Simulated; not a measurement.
# O3PbTi, r2SCAN with spin-orbit coupling: a self-consistent calculation at fixed positions

Program: an electronic-structure code (development build), plane waves with its own PAW datasets. The cell is strained, with displaced atoms. It was generated, and needn't be a real material.

## Input

Lengths are in Å, energies in eV and positions fractional. Keys for the starting density, mixing and convergence are left out.

```yaml
crystal:
  lattice:
    - [3.95632333, 4.355e-05, -0.01945454]
    - [4.355e-05, 3.99746028, 0.07886464]
    - [-0.0206052, 0.08352916, 4.19800855]
  atoms:
    - { symbol: O, position: [0.50133922, 0.03148999, 0.59222927] }
    - { symbol: O, position: [0.98882601, 0.48878143, 0.62429525] }
    - { symbol: O, position: [0.50662336, 0.47949229, 0.08854309] }
    - { symbol: Pb, position: [0.00650719, 0.97444169, 0.04164578] }
    - { symbol: Ti, position: [0.51772821, 0.52025635, 0.50250278], spin: 1, spin_axis: [-0.00491, 0.01989, 0.99979] }
kpoints:
  mp_grid: { grid: [5, 5, 4], shift: [0.0, 0.0, 0.0] }
magnetization:
  noncollinear: true
  spin_orbit: true
scf:
  occupations: { method: fermi_dirac }
hamiltonian:
  pseudopotentials: { kind: paw_fr }
  xc: r2scan
basis:
  ecutwfc: 500
```

## Result

- Free energy: -16100.6445 eV per cell, -3220.1289 eV per atom (its zero depends on the PAW datasets)
- Energy extrapolated to zero smearing: -16100.6445 eV per cell
- Valence electrons: 44
- k-points at the start of the run: 100
- Spin: spinor wavefunctions, with every site's spin moment under 0.01 μB

Electrons near each atom are the smooth valence density's integral over a sphere (radii in Å: O 0.95, Pb 1.40, Ti 1.40). The spheres may overlap, only waves up to 11 Å⁻¹ are summed, and the values aren't ionic charges.

| Atom | Electrons |
|---|---|
| O 1 | 5.67 |
| O 2 | 5.68 |
| O 3 | 5.72 |
| Pb 4 | 11.75 |
| Ti 5 | 11.82 |

Long-wave Fourier components of the smooth valence density, as the integral over the cell of the density times exp(-iG·r), in electrons:

| h k l | d, Å | Re | Im |
|---|---|---|---|
| 0 0 1 | 4.195 | -3.17 | 1.42 |
| 0 1 0 | 3.995 | -4.43 | 0.53 |
| 1 0 0 | 3.956 | -4.30 | 1.21 |
| 0 1 1 | 2.952 | 10.4 | 0.36 |
| 1 0 -1 | 2.893 | 10.9 | -2.23 |
| 1 0 1 | 2.864 | 10.3 | -0.09 |
| 0 1 -1 | 2.838 | 8.64 | 1.02 |
| 1 1 0 | 2.812 | 9.25 | -0.12 |
| 1 -1 0 | 2.811 | 9.25 | -2.87 |
| 1 -1 -1 | 2.374 | 8.61 | 6.89 |
| 1 1 1 | 2.358 | 8.86 | -5.93 |
| 1 1 -1 | 2.313 | 7.99 | 9.76 |
| 1 -1 1 | 2.298 | 7.78 | -8.77 |
| 0 0 2 | 2.098 | 11.8 | -11.6 |

This state isn't known to be the ground state.
